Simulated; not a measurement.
# Pr2Fe2Si3, PBE: a self-consistent calculation at fixed positions

Program: an electronic-structure code (development build), plane waves with its own PAW datasets. The cell is a crystal's, with a point defect. It was generated, and needn't be a real material.

## Input

Lengths are in Å, energies in eV and positions fractional. Keys for the starting density, mixing and convergence are left out.

```yaml
crystal:
  lattice:
    - [4.073765, -0.010518, 0.022971]
    - [2.058724, -8.829942, 0.069273]
    - [-0.022484, 0.027239, -3.993715]
  atoms:
    - { symbol: Pr, position: [0.128615, 0.790473, 0.763449] }
    - { symbol: Pr, position: [0.893419, 0.213204, 0.209367] }
    - { symbol: Fe, position: [0.786783, 0.488687, 0.755338] }
    - { symbol: Fe, position: [0.251908, 0.501259, 0.27504] }
    - { symbol: Si, position: [0.531131, 0.930081, 0.240231] }
    - { symbol: Si, position: [0.309908, 0.360086, 0.739665] }
    - { symbol: Si, position: [0.677546, 0.632118, 0.227804] }
kpoints:
  mp_grid: { grid: [5, 2, 5], shift: [0.0, 0.0, 0.0] }
magnetization:
  spin_polarized: false
scf:
  occupations: { method: fermi_dirac }
  lower_state_search: "off"
hamiltonian:
  pseudopotentials: { kind: paw }
  xc: pbe
basis:
  ecutwfc: 420
```

## Result

- Free energy: -24739.6938 eV per cell, -3534.2420 eV per atom (its zero depends on the PAW datasets)
- Energy extrapolated to zero smearing: -24739.2380 eV per cell
- Valence electrons: 70
- k-points at the start of the run: 26
- Spin: not polarised

Electrons near each atom are the smooth valence density's integral over a sphere (radii in Å: Pr 1.40, Fe 1.40, Si 1.40). The spheres may overlap, only waves up to 11 Å⁻¹ are summed, and the values aren't ionic charges.

| Atom | Electrons |
|---|---|
| Pr 1 | 10.39 |
| Pr 2 | 10.38 |
| Fe 3 | 16.00 |
| Fe 4 | 15.96 |
| Si 5 | 3.16 |
| Si 6 | 3.73 |
| Si 7 | 3.67 |

Long-wave Fourier components of the smooth valence density, as its integral over the cell times exp(-iG·r), in electrons:

| h k l | d, Å | Re | Im |
|---|---|---|---|
| 0 1 0 | 8.824 | -26.5 | 0.37 |
| 0 2 0 | 4.412 | 12.9 | 3.91 |
| 0 0 1 | 3.993 | 1.30 | -1.62 |
| 1 1 0 | 3.974 | 7.27 | -1.44 |
| 1 0 0 | 3.965 | 10.6 | -0.88 |
| 0 1 -1 | 3.656 | 11.4 | 0.59 |
| 0 1 1 | 3.620 | -7.07 | -2.35 |
| 1 2 0 | 3.357 | -2.07 | -0.20 |
| 1 -1 0 | 3.341 | -8.25 | 1.74 |
| 0 2 -1 | 2.981 | 5.04 | 0.37 |
| 0 3 0 | 2.941 | -27.5 | -0.67 |
| 0 2 1 | 2.941 | -11.0 | -1.24 |
| 1 1 -1 | 2.837 | -13.3 | -2.05 |
| 1 0 -1 | 2.825 | 14.5 | -0.27 |

This state isn't known to be the ground state.
